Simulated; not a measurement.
# Co5O6Pb2, PBE: a self-consistent calculation at fixed positions

Program: an electronic-structure code (development build), plane waves with its own PAW datasets. The cell is a known structure type with other elements put in, then strained and with its atoms displaced. It was generated, and needn't be a real material.

## Input

Lengths are in Å, energies in eV and positions fractional. Keys for the starting density, mixing and convergence are left out.

```yaml
crystal:
  lattice:
    - [5.467119, -0.058217, -0.059941]
    - [-2.783977, 4.805554, 0.062616]
    - [-0.064772, 0.040734, 6.000338]
  atoms:
    - { symbol: Co, position: [0.459714, 3.8e-05, 0.991241] }
    - { symbol: Co, position: [0.029855, 0.517485, 0.983216] }
    - { symbol: Co, position: [0.494102, 0.49467, 0.013151] }
    - { symbol: O, position: [0.342299, 0.976704, 0.690962] }
    - { symbol: O, position: [0.026095, 0.38301, 0.693821] }
    - { symbol: O, position: [0.609874, 0.610714, 0.676034] }
    - { symbol: O, position: [0.014577, 0.604515, 0.33498] }
    - { symbol: O, position: [0.626879, 0.014003, 0.318982] }
    - { symbol: O, position: [0.387425, 0.395852, 0.323495] }
    - { symbol: Co, position: [0.993227, 0.996759, 0.227035] }
    - { symbol: Co, position: [0.980142, 0.002165, 0.765003] }
    - { symbol: Pb, position: [0.668618, 0.345709, 0.520607] }
    - { symbol: Pb, position: [0.34292, 0.650805, 0.497829] }
kpoints:
  mp_grid: { grid: [4, 4, 3], shift: [0.0, 0.0, 0.0] }
magnetization:
  spin_polarized: false
scf:
  occupations: { method: fermi_dirac }
  lower_state_search: "off"
hamiltonian:
  pseudopotentials: { kind: paw }
  xc: pbe
basis:
  ecutwfc: 420
```

## Result

- Free energy: -52829.3842 eV per cell, -4063.7988 eV per atom (its zero depends on the PAW datasets)
- Energy extrapolated to zero smearing: -52829.0091 eV per cell
- Valence electrons: 149
- k-points at the start of the run: 26
- Spin: not polarised

Electrons near each atom are the smooth valence density's integral over a sphere (radii in Å: Co 1.39, O 0.95, Pb 1.40). The spheres may overlap, only waves up to 11 Å⁻¹ are summed, and the values aren't ionic charges.

| Atom | Electrons |
|---|---|
| Co 1 | 16.63 |
| Co 2 | 16.57 |
| Co 3 | 16.52 |
| O 4 | 5.70 |
| O 5 | 5.80 |
| O 6 | 5.89 |
| O 7 | 5.79 |
| O 8 | 5.68 |
| O 9 | 5.85 |
| Co 10 | 16.15 |
| Co 11 | 16.38 |
| Pb 12 | 12.76 |
| Pb 13 | 13.24 |

Long-wave Fourier components of the smooth valence density, as its integral over the cell times exp(-iG·r), in electrons:

| h k l | d, Å | Re | Im |
|---|---|---|---|
| 0 0 1 | 5.999 | 13.3 | 3.14 |
| 1 -1 0 | 4.787 | 2.09 | 1.36 |
| 0 1 0 | 4.775 | -2.96 | 1.27 |
| 1 0 0 | 4.701 | -0.12 | -6.25 |
| 1 -1 -1 | 3.789 | -1.52 | 0.12 |
| 0 1 1 | 3.760 | 3.34 | 0.69 |
| 1 0 -1 | 3.722 | 0.68 | -8.23 |
| 0 1 -1 | 3.712 | 2.38 | 0.46 |
| 1 -1 1 | 3.696 | -0.94 | -5.41 |
| 1 0 1 | 3.679 | 0.54 | -3.80 |
| 0 0 2 | 2.999 | 10.8 | 0.44 |
| 1 -2 0 | 2.776 | 13.7 | -2.01 |
| 2 -1 0 | 2.733 | 11.0 | 12.6 |
| 1 1 0 | 2.726 | 17.0 | 3.14 |

This state isn't known to be the ground state.
